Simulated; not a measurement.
# Y3CeIr12B4, BLYP: a self-consistent calculation at fixed positions

Program: an electronic-structure code (development build), plane waves with its own PAW datasets. The cell is a crystal's, with a point defect. It was generated, and needn't be a real material.

## Input

Lengths are in Å, energies in eV and positions fractional. Keys for the starting density, mixing and convergence are left out.

```yaml
crystal:
  lattice:
    - [4.131365, 0.070869, -3.984986]
    - [0.132701, 7.937333, -0.009036]
    - [4.169853, 0.061832, 4.023474]
  atoms:
    - { symbol: "Y", position: [0.999504, 0.004638, 0.993803] }
    - { symbol: "Y", position: [0.993758, 0.50154, 0.996849] }
    - { symbol: Ce, position: [0.50009, 0.002326, 0.501033] }
    - { symbol: "Y", position: [0.50111, 0.50401, 0.491574] }
    - { symbol: Ir, position: [0.244008, 0.258313, 0.740564] }
    - { symbol: Ir, position: [0.247706, 0.753708, 0.747966] }
    - { symbol: Ir, position: [0.74627, 0.255686, 0.251598] }
    - { symbol: Ir, position: [0.757795, 0.74822, 0.25183] }
    - { symbol: Ir, position: [0.994183, 0.007923, 0.500545] }
    - { symbol: Ir, position: [0.998577, 0.503403, 0.508082] }
    - { symbol: Ir, position: [0.498117, 0.995307, 0.9926] }
    - { symbol: Ir, position: [0.496597, 0.497843, 0.004489] }
    - { symbol: Ir, position: [0.255302, 0.25122, 0.251788] }
    - { symbol: Ir, position: [0.243231, 0.741699, 0.253252] }
    - { symbol: Ir, position: [0.754248, 0.247917, 0.741558] }
    - { symbol: Ir, position: [0.750664, 0.742564, 0.745568] }
    - { symbol: B, position: [0.000525, 0.250754, 0.498783] }
    - { symbol: B, position: [0.996045, 0.751616, 0.499801] }
    - { symbol: B, position: [0.499253, 0.248081, 0.996526] }
    - { symbol: B, position: [0.505438, 0.753221, 0.997372] }
kpoints:
  mp_grid: { grid: [3, 3, 3], shift: [0.0, 0.0, 0.5] }
magnetization:
  spin_polarized: false
scf:
  occupations: { method: cold, width: 0.0461 }
  lower_state_search: "off"
hamiltonian:
  pseudopotentials: { kind: paw }
  xc: blyp
basis:
  ecutwfc: 420
```

## Result

- Free energy: -162336.6965 eV per cell, -8116.8348 eV per atom (its zero depends on the PAW datasets)
- Energy extrapolated to zero smearing: -162336.6958 eV per cell
- Valence electrons: 261
- k-points at the start of the run: 14
- Spin: not polarised

Electrons near each atom are the smooth valence density's integral over a sphere (radii in Å: Y 1.40, Ce 1.40, Ir 1.40, B 1.15). The spheres may overlap, only waves up to 11 Å⁻¹ are summed, and the values aren't ionic charges.

| Atom | Electrons |
|---|---|
| Y 1 | 9.31 |
| Y 2 | 9.37 |
| Ce 3 | 9.80 |
| Y 4 | 9.39 |
| Ir 5 | 16.49 |
| Ir 6 | 16.44 |
| Ir 7 | 16.47 |
| Ir 8 | 16.49 |
| Ir 9 | 16.62 |
| Ir 10 | 16.64 |
| Ir 11 | 16.60 |
| Ir 12 | 16.56 |
| Ir 13 | 16.56 |
| Ir 14 | 16.53 |
| Ir 15 | 16.60 |
| Ir 16 | 16.62 |
| B 17 | 4.43 |
| B 18 | 4.35 |
| B 19 | 4.12 |
| B 20 | 4.17 |

Long-wave Fourier components of the smooth valence density, as its integral over the cell times exp(-iG·r), in electrons:

| h k l | d, Å | Re | Im |
|---|---|---|---|
| 0 1 0 | 7.934 | -1.99 | -0.30 |
| 0 0 1 | 5.790 | -3.35 | 1.19 |
| 1 0 0 | 5.735 | 1.38 | 0.74 |
| 0 1 1 | 4.724 | -0.04 | 2.80 |
| 1 1 0 | 4.703 | -0.29 | 0.83 |
| 0 1 -1 | 4.631 | 0.12 | -0.40 |
| 1 -1 0 | 4.595 | -0.04 | -0.27 |
| 1 0 1 | 4.149 | -30.0 | 1.04 |
| 1 0 -1 | 4.004 | -29.5 | -2.42 |
| 0 2 0 | 3.967 | -29.3 | -1.82 |
| 1 1 1 | 3.727 | 2.28 | -2.02 |
| 1 -1 1 | 3.628 | -2.59 | -2.30 |
| 1 1 -1 | 3.578 | -2.81 | 1.32 |
| 1 -1 -1 | 3.571 | 1.45 | 1.18 |

This state isn't known to be the ground state.
